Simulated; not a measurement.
# SnSe4Cu2Zn, PBE with spin-orbit coupling: a self-consistent calculation at fixed positions

Program: an electronic-structure code (development build), plane waves with its own PAW datasets. The cell is strained, with displaced atoms. It was generated, and needn't be a real material.

## Input

Lengths are in Å, energies in eV and positions fractional. Keys for the starting density, mixing and convergence are left out.

```yaml
crystal:
  lattice:
    - [-0.006654, 5.552886, 0.018051]
    - [5.569484, -0.006654, 0.05875]
    - [2.722864, 2.755126, -5.385995]
  atoms:
    - { symbol: Sn, position: [0.479389, 0.514048, 0.998341] }
    - { symbol: Se, position: [0.620961, 0.633446, 0.225344] }
    - { symbol: Se, position: [0.351472, 0.889911, 0.74623] }
    - { symbol: Se, position: [0.095427, 0.0949, 0.26832] }
    - { symbol: Se, position: [0.864623, 0.378557, 0.73627] }
    - { symbol: Cu, position: [0.778371, 0.266132, 0.478199], spin: 1, spin_axis: [0.41042, 0.41529, -0.81184] }
    - { symbol: Cu, position: [0.242871, 0.768468, 0.497001], spin: 1, spin_axis: [0.41042, 0.41529, -0.81184] }
    - { symbol: Zn, position: [0.997164, 0.003719, 0.988475] }
kpoints:
  mp_grid: { grid: [4, 4, 4], shift: [0.5, 0.5, 0.0] }
magnetization:
  noncollinear: true
  spin_orbit: true
scf:
  occupations: { method: fermi_dirac }
hamiltonian:
  pseudopotentials: { kind: paw_fr }
  xc: pbe
basis:
  ecutwfc: 420
```

## Result

- Free energy: -44474.8883 eV per cell, -5559.3610 eV per atom (its zero depends on the PAW datasets)
- Energy extrapolated to zero smearing: -44474.8869 eV per cell
- Valence electrons: 128
- k-points at the start of the run: 64
- Spin: spinor wavefunctions, with every site's spin moment under 0.01 μB

Electrons near each atom are the smooth valence density's integral over a sphere (radii in Å: Sn 1.40, Se 1.40, Cu 1.40, Zn 1.40). The spheres may overlap, only waves up to 11 Å⁻¹ are summed, and the values aren't ionic charges.

| Atom | Electrons |
|---|---|
| Sn 1 | 12.59 |
| Se 2 | 15.36 |
| Se 3 | 15.35 |
| Se 4 | 15.34 |
| Se 5 | 15.27 |
| Cu 6 | 18.81 |
| Cu 7 | 18.79 |
| Zn 8 | 11.59 |

Long-wave Fourier components of the smooth valence density, as its integral over the cell times exp(-iG·r), in electrons:

| h k l | d, Å | Re | Im |
|---|---|---|---|
| 0 0 1 | 5.423 | -13.6 | -1.60 |
| 0 1 0 | 4.997 | 2.36 | 2.47 |
| 1 0 0 | 4.956 | 5.40 | -0.48 |
| 1 0 1 | 4.930 | -3.48 | 0.53 |
| 0 1 1 | 4.911 | -1.96 | 2.95 |
| 1 -1 0 | 3.937 | -12.6 | -2.01 |
| 1 1 1 | 3.927 | -12.5 | 2.04 |
| 1 1 0 | 3.211 | 51.7 | -49.6 |
| 1 -1 1 | 3.202 | 52.9 | -38.0 |
| 1 -1 -1 | 3.170 | 43.5 | 45.2 |
| 1 1 2 | 3.151 | 38.4 | 45.2 |
| 0 1 -1 | 3.062 | -2.40 | 3.41 |
| 1 0 -1 | 3.039 | -9.24 | 1.11 |
| 1 0 2 | 3.021 | 3.03 | 3.20 |

This state isn't known to be the ground state.
